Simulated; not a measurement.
# Si2S4, PBE: a self-consistent calculation at fixed positions

Program: an electronic-structure code (development build), plane waves with its own PAW datasets. The cell is strained, with displaced atoms. It was generated, and needn't be a real material.

## Input

Lengths are in Å, energies in eV and positions fractional. Keys for the starting density, mixing and convergence are left out.

```yaml
crystal:
  lattice:
    - [0.051947, -0.001568, 5.720403]
    - [4.749325, -2.845811, 2.905869]
    - [4.740451, 2.918769, -2.816134]
  atoms:
    - { symbol: Si, position: [0.252274, 0.981685, 0.000155] }
    - { symbol: Si, position: [0.748403, 0.011461, 0.021448] }
    - { symbol: S, position: [0.208389, 0.907997, 0.337321] }
    - { symbol: S, position: [0.772635, 0.111654, 0.666415] }
    - { symbol: S, position: [0.285773, 0.335972, 0.907092] }
    - { symbol: S, position: [0.710804, 0.678569, 0.080029] }
kpoints:
  mp_grid: { grid: [5, 4, 4], shift: [0.0, 0.0, 0.5] }
magnetization:
  spin_polarized: false
scf:
  occupations: { method: fermi_dirac, width: 0.0193 }
  lower_state_search: "off"
hamiltonian:
  pseudopotentials: { kind: paw }
  xc: pbe
basis:
  ecutwfc: 420
```

## Result

- Free energy: -4883.4884 eV per cell, -813.9147 eV per atom (its zero depends on the PAW datasets)
- Energy extrapolated to zero smearing: -4883.4884 eV per cell
- Valence electrons: 32
- k-points at the start of the run: 40
- Spin: not polarised

Electrons near each atom are the smooth valence density's integral over a sphere (radii in Å: Si 1.40, S 1.32). The spheres may overlap, only waves up to 11 Å⁻¹ are summed, and the values aren't ionic charges.

| Atom | Electrons |
|---|---|
| Si 1 | 3.72 |
| Si 2 | 3.91 |
| S 3 | 5.40 |
| S 4 | 5.34 |
| S 5 | 5.40 |
| S 6 | 5.44 |

Long-wave Fourier components of the smooth valence density, as its integral over the cell times exp(-iG·r), in electrons:

| h k l | d, Å | Re | Im |
|---|---|---|---|
| 0 0 1 | 4.959 | 7.70 | 0.08 |
| 1 1 0 | 4.939 | 0.37 | 0.25 |
| 0 1 0 | 4.892 | 7.47 | -0.19 |
| 1 0 -1 | 4.859 | -0.05 | 0.62 |
| 0 1 1 | 4.744 | 5.85 | -0.27 |
| 1 1 -1 | 4.061 | -0.72 | 0.21 |
| 1 0 0 | 4.058 | -0.30 | 0.09 |
| 1 1 1 | 3.121 | -10.5 | 0.06 |
| 1 2 0 | 3.089 | 10.9 | -0.73 |
| 1 0 -2 | 3.081 | -10.8 | -0.10 |
| 1 -1 -1 | 3.048 | 10.1 | 0.77 |
| 0 1 -1 | 2.881 | -6.53 | 0.66 |
| 2 1 -1 | 2.860 | 8.32 | -0.14 |
| 0 1 2 | 2.790 | -0.19 | 0.27 |

This state isn't known to be the ground state.
